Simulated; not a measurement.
# ThPd2Ge2, r2SCANh: a self-consistent calculation at fixed positions

Program: an electronic-structure code (development build), plane waves with its own PAW datasets. The cell is strained, with displaced atoms. It was generated, and needn't be a real material.

## Input

Lengths are in Å, energies in eV and positions fractional. Keys for the starting density, mixing and convergence are left out.

```yaml
crystal:
  lattice:
    - [-0.002729, 4.229208, 0.001472]
    - [4.229277, -0.002729, -0.004453]
    - [2.118513, 2.111509, -4.992433]
  atoms:
    - { symbol: Th, position: [0.001618, 0.009137, 0.98108], spin: 0.0 }
    - { symbol: Pd, position: [0.768446, 0.19053, 0.47917], spin: 1.0 }
    - { symbol: Pd, position: [0.247496, 0.7876, 0.485212], spin: 1.0 }
    - { symbol: Ge, position: [0.338216, 0.329572, 0.253508], spin: 0.0 }
    - { symbol: Ge, position: [0.61708, 0.638365, 0.734107], spin: 0.0 }
kpoints:
  mp_grid: { grid: [3, 3, 2], shift: [0, 0, 0] }
magnetization:
  spin_polarized: true
scf:
  occupations: { method: cold, width: 0.0145 }
hamiltonian:
  pseudopotentials: { kind: paw }
  xc: r2scanh
basis:
  ecutwfc: 500
```

## Result

The hybrid ran on the mesh above. Its free energy and density were then corrected to a 5×5×4 mesh, by adding the change that an r2SCAN run showed between the two meshes.

- Free energy: -35821.5139 eV per cell, -7164.3028 eV per atom (its zero depends on the PAW datasets)
- Valence electrons: 76
- k-points at the start of the run: 10
- Spin: collinear
- Total spin moment of the cell: about 0.0 μB

Electrons near each atom are the smooth valence density's integral over a sphere (radii in Å: Th 1.40, Pd 1.40, Ge 1.40). The spheres may overlap, only waves up to 11 Å⁻¹ are summed, and the values aren't ionic charges. The spin moments are the program's own, from other spheres that don't overlap.

| Atom | Electrons | Spin moment, μB |
|---|---|---|
| Th 1 | 8.45 | 0.02 |
| Pd 2 | 17.90 | 0.05 |
| Pd 3 | 17.90 | 0.05 |
| Ge 4 | 13.76 | 0.01 |
| Ge 5 | 13.55 | 0.01 |

Long-wave Fourier components of the smooth valence density, as its integral over the cell times exp(-iG·r), in electrons:

| h k l | d, Å | Re | Im |
|---|---|---|---|
| 0 0 1 | 4.991 | -24.2 | -2.56 |
| 0 1 1 | 3.897 | -20.1 | -3.68 |
| 1 0 0 | 3.895 | -6.38 | -2.13 |
| 1 0 1 | 3.893 | -11.3 | -2.33 |
| 0 1 0 | 3.891 | 1.69 | -1.02 |
| 1 -1 0 | 2.993 | 1.30 | 3.54 |
| 1 1 1 | 2.989 | -0.59 | 2.49 |
| 0 1 2 | 2.618 | 20.9 | 4.58 |
| 1 0 -1 | 2.616 | 15.2 | 1.39 |
| 1 0 2 | 2.614 | 15.8 | 3.50 |
| 0 1 -1 | 2.612 | 12.0 | 0.73 |
| 1 -1 -1 | 2.569 | 21.4 | -4.49 |
| 1 1 2 | 2.565 | 23.9 | 5.93 |
| 1 -1 1 | 2.564 | 18.8 | 0.07 |

This state isn't known to be the ground state.
